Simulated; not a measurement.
# Cu2Al2O4, PBE +U: a self-consistent calculation at fixed positions

Program: an electronic-structure code (development build), plane waves with its own PAW datasets. The cell matches entry 1531583 of the Crystallography Open Database, at 1.043 times its volume per atom.

## Input

Lengths are in Å, energies in eV and positions fractional. Keys for the starting density, mixing and convergence are left out.

```yaml
crystal:
  lattice:
    - [2.85884162, 0.0, 0.0]
    - [-1.42942081, 2.47583392, 0.0]
    - [0.0, 0.0, 11.43201983]
  atoms:
    - { symbol: Cu, position: [0.3333, 0.6667, 0.25] }
    - { symbol: Cu, position: [0.6666, 0.3333, 0.75] }
    - { symbol: Al, position: [0.0, 0.0, 0.0] }
    - { symbol: Al, position: [0.0, 0.0, 0.5] }
    - { symbol: O, position: [0.3333, 0.6667, 0.0843] }
    - { symbol: O, position: [0.6666, 0.3333, 0.5843] }
    - { symbol: O, position: [0.3333, 0.6667, 0.4157] }
    - { symbol: O, position: [0.6667, 0.3334, 0.9157] }
kpoints:
  mp_grid: { grid: [7, 7, 2], shift: [0.0, 0.0, 0.0] }
magnetization:
  spin_polarized: false
scf:
  occupations: { method: fermi_dirac }
hamiltonian:
  pseudopotentials: { kind: paw }
  xc: pbe
  hubbard: { projectors: atomic, sites: [{ species: Cu, l: d, u_eff: 4.69 }] }
basis:
  ecutwfc: 420
```

## Result

- Free energy: -16600.6830 eV per cell, -2075.0854 eV per atom (its zero depends on the PAW datasets)
- Energy extrapolated to zero smearing: -16600.6830 eV per cell
- Valence electrons: 68
- k-points at the start of the run: 50
- Spin: not polarised

Electrons near each atom are the smooth valence density's integral over a sphere (radii in Å: Cu 1.40, Al 1.40, O 0.95). The spheres may overlap, only waves up to 11 Å⁻¹ are summed, and the values aren't ionic charges.

| Atom | Electrons |
|---|---|
| Cu 1 | 18.83 |
| Cu 2 | 18.83 |
| Al 3 | 3.90 |
| Al 4 | 3.90 |
| O 5 | 5.86 |
| O 6 | 5.86 |
| O 7 | 5.86 |
| O 8 | 5.86 |

Eigenvalues of the Hubbard occupation matrices (for one spin):

- Cu 1 3d: 0.93 1.00 1.00 1.00 1.00
- Cu 2 3d: 0.93 1.00 1.00 1.00 1.00

Long-wave Fourier components of the smooth valence density, as its integral over the cell times exp(-iG·r), in electrons:

| h k l | d, Å | Re | Im |
|---|---|---|---|
| 0 0 2 | 5.716 | -20.3 | 0.00 |
| 0 0 4 | 2.858 | 20.3 | 0.00 |
| 0 1 0 | 2.476 | -20.7 | 0.00 |
| 1 0 0 | 2.476 | -20.7 | -0.01 |
| 1 -1 0 | 2.476 | -20.7 | -0.01 |
| 0 1 1 | 2.420 | 29.2 | 0.00 |
| 0 1 -1 | 2.420 | -29.2 | 0.00 |
| 1 0 1 | 2.420 | -29.2 | -0.01 |
| 1 0 -1 | 2.420 | 29.2 | 0.01 |
| 1 -1 1 | 2.420 | 29.2 | 0.01 |
| 1 -1 -1 | 2.420 | -29.2 | -0.01 |
| 0 1 2 | 2.272 | 9.05 | 0.00 |
| 0 1 -2 | 2.272 | 9.05 | 0.00 |
| 1 0 2 | 2.272 | 9.06 | 0.01 |

This state isn't known to be the ground state.
